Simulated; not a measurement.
# P2K4Be, PBE: a self-consistent calculation at fixed positions

Program: an electronic-structure code (development build), plane waves with its own PAW datasets. The cell is strained, with displaced atoms. It was generated, and needn't be a real material.

## Input

Lengths are in Å, energies in eV and positions fractional. Keys for the starting density, mixing and convergence are left out.

```yaml
crystal:
  lattice:
    - [5.516343, -0.006116, 0.185838]
    - [-2.763468, 4.834586, -0.14999]
    - [0.282133, -3.31981, 8.292806]
  atoms:
    - { symbol: P, position: [0.085435, 0.1776, 0.246085] }
    - { symbol: P, position: [0.936537, 0.841055, 0.757514] }
    - { symbol: K, position: [0.386637, 0.744147, 0.122639] }
    - { symbol: K, position: [0.623685, 0.246679, 0.868676] }
    - { symbol: K, position: [0.214542, 0.412097, 0.614232] }
    - { symbol: K, position: [0.798635, 0.593011, 0.381079] }
    - { symbol: Be, position: [0.994209, 0.992976, 0.991788] }
kpoints:
  mp_grid: { grid: [4, 4, 3], shift: [0.5, 0.0, 0.5] }
magnetization:
  spin_polarized: false
scf:
  occupations: { method: fermi_dirac }
  lower_state_search: "off"
hamiltonian:
  pseudopotentials: { kind: paw }
  xc: pbe
basis:
  ecutwfc: 420
```

## Result

- Free energy: -7757.8528 eV per cell, -1108.2647 eV per atom (its zero depends on the PAW datasets)
- Energy extrapolated to zero smearing: -7757.8527 eV per cell
- Valence electrons: 48
- k-points at the start of the run: 24
- Spin: not polarised

Electrons near each atom are the smooth valence density's integral over a sphere (radii in Å: P 1.39, K 1.40, Be 1.31). The spheres may overlap, only waves up to 11 Å⁻¹ are summed, and the values aren't ionic charges.

| Atom | Electrons |
|---|---|
| P 1 | 4.41 |
| P 2 | 4.51 |
| K 3 | 7.85 |
| K 4 | 7.85 |
| K 5 | 7.86 |
| K 6 | 7.85 |
| Be 7 | 2.14 |

Long-wave Fourier components of the smooth valence density, as its integral over the cell times exp(-iG·r), in electrons:

| h k l | d, Å | Re | Im |
|---|---|---|---|
| 0 0 1 | 8.239 | 1.31 | 0.18 |
| 0 1 -1 | 4.762 | 1.56 | -0.45 |
| 1 0 0 | 4.737 | 1.30 | -0.22 |
| 1 -1 0 | 4.639 | 2.17 | 0.38 |
| 1 -1 1 | 4.573 | -5.42 | 0.07 |
| 0 1 0 | 4.463 | -6.75 | 0.04 |
| 1 0 -1 | 4.391 | -7.01 | 0.41 |
| 0 0 2 | 4.120 | -4.48 | 0.30 |
| 1 0 1 | 3.870 | -8.22 | 0.19 |
| 0 1 -2 | 3.850 | -8.31 | 0.07 |
| 1 -1 -1 | 3.662 | -8.85 | 0.77 |
| 1 -1 2 | 3.566 | 16.9 | 0.21 |
| 0 1 1 | 3.415 | 15.8 | 0.79 |
| 1 0 -2 | 3.360 | 15.4 | -1.35 |

This state isn't known to be the ground state.
